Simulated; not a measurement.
# Ag6S8P2, r2SCAN: a self-consistent calculation at fixed positions

Program: an electronic-structure code (development build), plane waves with its own PAW datasets. The cell is disordered. It was generated, and needn't be a real material.

## Input

Lengths are in Å, energies in eV and positions fractional. Keys for the starting density, mixing and convergence are left out.

```yaml
crystal:
  lattice:
    - [6.194271, 4.731169, 0.555922]
    - [-1.850945, 6.495435, -0.038487]
    - [1.797475, -0.548034, 7.681076]
  atoms:
    - { symbol: Ag, position: [0.742361, 0.206221, 0.300823] }
    - { symbol: Ag, position: [0.993177, 0.088487, 0.706268] }
    - { symbol: Ag, position: [0.964638, 0.512991, 0.125705] }
    - { symbol: Ag, position: [0.682283, 0.88187, 0.754114] }
    - { symbol: Ag, position: [0.290182, 0.493564, 0.439057] }
    - { symbol: Ag, position: [0.527773, 0.39549, 0.717771] }
    - { symbol: S, position: [0.304562, 0.610853, 0.088111] }
    - { symbol: S, position: [0.91754, 0.448964, 0.525075] }
    - { symbol: S, position: [0.45426, 0.191052, 0.092805] }
    - { symbol: S, position: [0.582379, 0.659096, 0.470707] }
    - { symbol: S, position: [0.681176, 0.395515, 0.008644] }
    - { symbol: S, position: [0.463712, 0.067076, 0.496185] }
    - { symbol: S, position: [0.004033, 0.840163, 0.371801] }
    - { symbol: S, position: [0.280276, 0.179517, 0.841477] }
    - { symbol: P, position: [0.179616, 0.099533, 0.285669] }
    - { symbol: P, position: [0.542269, 0.807699, 0.180201] }
kpoints:
  mp_grid: { grid: [3, 3, 3], shift: [0.5, 0.0, 0.0] }
magnetization:
  spin_polarized: false
scf:
  occupations: { method: fermi_dirac }
  lower_state_search: "off"
hamiltonian:
  pseudopotentials: { kind: paw }
  xc: r2scan
basis:
  ecutwfc: 500
```

## Result

- Free energy: -54378.5516 eV per cell, -3398.6595 eV per atom (its zero depends on the PAW datasets)
- Energy extrapolated to zero smearing: -54378.4171 eV per cell
- Valence electrons: 172
- k-points at the start of the run: 14
- Spin: not polarised

Electrons near each atom are the smooth valence density's integral over a sphere (radii in Å: Ag 1.40, S 1.32, P 1.39). The spheres may overlap, only waves up to 11 Å⁻¹ are summed, and the values aren't ionic charges.

| Atom | Electrons |
|---|---|
| Ag 1 | 17.84 |
| Ag 2 | 17.78 |
| Ag 3 | 17.79 |
| Ag 4 | 17.78 |
| Ag 5 | 17.84 |
| Ag 6 | 17.83 |
| S 7 | 5.03 |
| S 8 | 5.06 |
| S 9 | 5.08 |
| S 10 | 5.09 |
| S 11 | 5.12 |
| S 12 | 5.08 |
| S 13 | 5.08 |
| S 14 | 5.03 |
| P 15 | 3.95 |
| P 16 | 4.02 |

Long-wave Fourier components of the smooth valence density, as the integral over the cell of the density times exp(-iG·r), in electrons:

| h k l | d, Å | Re | Im |
|---|---|---|---|
| 0 0 1 | 7.527 | -18.8 | 2.62 |
| 1 0 0 | 6.990 | -6.89 | 18.5 |
| 0 1 0 | 6.120 | -15.4 | -26.4 |
| 1 0 1 | 6.024 | -1.78 | -7.43 |
| 1 1 0 | 5.951 | 9.89 | 18.2 |
| 0 1 -1 | 5.396 | -1.99 | -19.4 |
| 1 1 1 | 4.696 | -15.0 | -7.02 |
| 1 1 -1 | 4.641 | -22.6 | -15.1 |
| 1 0 -1 | 4.532 | 13.2 | 19.4 |
| 0 1 1 | 4.289 | -2.07 | 25.8 |
| 1 -1 1 | 3.978 | -19.3 | 30.1 |
| 1 -1 0 | 3.889 | 3.56 | 15.5 |
| 1 0 2 | 3.781 | 4.87 | -43.0 |
| 0 0 2 | 3.764 | -30.3 | -8.66 |

This state isn't known to be the ground state.
